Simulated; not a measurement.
# CsHgN3O6, r2SCAN: a self-consistent calculation at fixed positions

Program: an electronic-structure code (development build), plane waves with its own PAW datasets. The cell is a slab in vacuum. It was generated, and needn't be a real material.

## Input

Lengths are in Å, energies in eV and positions fractional. Keys for the starting density, mixing and convergence are left out.

```yaml
crystal:
  lattice:
    - [5.602636, 0.0, 0.0]
    - [0.026134, 5.3446, 0.0]
    - [0.0, 0.0, 18.019517]
  atoms:
    - { symbol: Cs, position: [0.972796, 0.99895, 0.205076] }
    - { symbol: Hg, position: [0.476058, 0.549243, 0.041158] }
    - { symbol: "N", position: [0.011269, 0.528235, 0.028759] }
    - { symbol: "N", position: [0.486628, 0.972092, 0.039284] }
    - { symbol: "N", position: [0.48941, 0.516715, 0.190594] }
    - { symbol: O, position: [0.984814, 0.230499, 0.044893] }
    - { symbol: O, position: [0.984466, 0.737742, 0.042259] }
    - { symbol: O, position: [0.505635, 0.979092, 0.278734] }
    - { symbol: O, position: [0.480385, 0.002149, 0.117614] }
    - { symbol: O, position: [0.241851, 0.480243, 0.203672] }
    - { symbol: O, position: [0.745933, 0.491593, 0.205666] }
kpoints:
  mp_grid: { grid: [3, 4, 1], shift: [0.5, 0.5, 0.0] }
magnetization:
  spin_polarized: false
scf:
  occupations: { method: fermi_dirac, width: 0.021 }
  lower_state_search: "off"
hamiltonian:
  pseudopotentials: { kind: paw }
  xc: r2scan
basis:
  ecutwfc: 500
```

## Result

- Free energy: -24053.8708 eV per cell, -2186.7155 eV per atom (its zero depends on the PAW datasets)
- Energy extrapolated to zero smearing: -24053.8479 eV per cell
- Valence electrons: 80
- k-points at the start of the run: 6
- Spin: not polarised

Electrons near each atom are the smooth valence density's integral over a sphere (radii in Å: Cs 1.40, Hg 1.40, N 1.02, O 0.95). The spheres may overlap, only waves up to 11 Å⁻¹ are summed, and the values aren't ionic charges.

| Atom | Electrons |
|---|---|
| Cs 1 | 6.69 |
| Hg 2 | 18.46 |
| N 3 | 5.59 |
| N 4 | 4.63 |
| N 5 | 4.84 |
| O 6 | 5.36 |
| O 7 | 6.05 |
| O 8 | 5.22 |
| O 9 | 5.54 |
| O 10 | 5.53 |
| O 11 | 5.48 |

Long-wave Fourier components of the smooth valence density, as the integral over the cell of the density times exp(-iG·r), in electrons:

| h k l | d, Å | Re | Im |
|---|---|---|---|
| 0 0 1 | 18.020 | 50.9 | -44.6 |
| 0 0 2 | 9.010 | 10.0 | -36.4 |
| 0 0 3 | 6.006 | 9.42 | -11.6 |
| 1 0 0 | 5.603 | -15.1 | -1.87 |
| 1 0 1 | 5.350 | -8.49 | 6.29 |
| 1 0 -1 | 5.350 | -8.54 | -11.3 |
| 0 1 0 | 5.345 | -13.6 | 6.60 |
| 0 1 1 | 5.124 | -13.2 | 8.99 |
| 0 1 -1 | 5.124 | -16.6 | 2.76 |
| 1 0 2 | 4.758 | -3.46 | 3.21 |
| 1 0 -2 | 4.758 | -0.66 | -8.78 |
| 0 1 2 | 4.597 | -8.29 | 14.2 |
| 0 1 -2 | 4.597 | -12.9 | -3.76 |
| 0 0 4 | 4.505 | 23.9 | -15.0 |

This state isn't known to be the ground state.
